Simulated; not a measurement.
# Ag4O2, r2SCAN: a self-consistent calculation at fixed positions

Program: an electronic-structure code (development build), plane waves with its own PAW datasets. The cell is strained, with displaced atoms. It was generated, and needn't be a real material.

## Input

Lengths are in Å, energies in eV and positions fractional. Keys for the starting density, mixing and convergence are left out.

```yaml
crystal:
  lattice:
    - [4.783542, -0.051162, 0.133098]
    - [-0.051162, 4.911739, -0.114231]
    - [0.133098, -0.114231, 4.619545]
  atoms:
    - { symbol: Ag, position: [0.012262, 0.985296, 0.0114] }
    - { symbol: Ag, position: [0.018204, 0.509706, 0.489034] }
    - { symbol: Ag, position: [0.497064, 0.507214, 0.995924] }
    - { symbol: Ag, position: [0.486244, 0.011123, 0.503604] }
    - { symbol: O, position: [0.243635, 0.237434, 0.24504] }
    - { symbol: O, position: [0.752369, 0.780733, 0.746079] }
kpoints:
  mp_grid: { grid: [4, 4, 4], shift: [0.0, 0.5, 0.5] }
magnetization:
  spin_polarized: false
scf:
  occupations: { method: fermi_dirac }
  lower_state_search: "off"
hamiltonian:
  pseudopotentials: { kind: paw }
  xc: r2scan
basis:
  ecutwfc: 500
```

## Result

- Free energy: -31548.4523 eV per cell, -5258.0754 eV per atom (its zero depends on the PAW datasets)
- Energy extrapolated to zero smearing: -31548.4495 eV per cell
- Valence electrons: 88
- k-points at the start of the run: 32
- Spin: not polarised

Electrons near each atom are the smooth valence density's integral over a sphere (radii in Å: Ag 1.40, O 0.95). The spheres may overlap, only waves up to 11 Å⁻¹ are summed, and the values aren't ionic charges.

| Atom | Electrons |
|---|---|
| Ag 1 | 18.26 |
| Ag 2 | 18.13 |
| Ag 3 | 18.03 |
| Ag 4 | 18.05 |
| O 5 | 5.72 |
| O 6 | 5.65 |

Long-wave Fourier components of the smooth valence density, as the integral over the cell of the density times exp(-iG·r), in electrons:

| h k l | d, Å | Re | Im |
|---|---|---|---|
| 0 1 0 | 4.907 | 1.43 | 2.00 |
| 1 0 0 | 4.777 | 0.20 | -4.70 |
| 0 0 1 | 4.610 | 0.03 | -1.43 |
| 1 -1 0 | 3.456 | 9.44 | -2.20 |
| 0 1 -1 | 3.442 | 9.16 | 1.28 |
| 1 0 1 | 3.414 | -9.66 | -1.54 |
| 1 1 0 | 3.391 | -9.14 | 2.43 |
| 0 1 1 | 3.284 | -9.17 | 2.16 |
| 1 0 -1 | 3.228 | 9.35 | 3.75 |
| 1 -1 1 | 2.868 | 47.5 | -0.07 |
| 1 1 1 | 2.741 | 45.8 | -1.98 |
| 1 1 -1 | 2.722 | 47.8 | -2.07 |
| 1 -1 -1 | 2.672 | 46.8 | -0.01 |
| 0 2 0 | 2.453 | 35.1 | -0.97 |

This state isn't known to be the ground state.
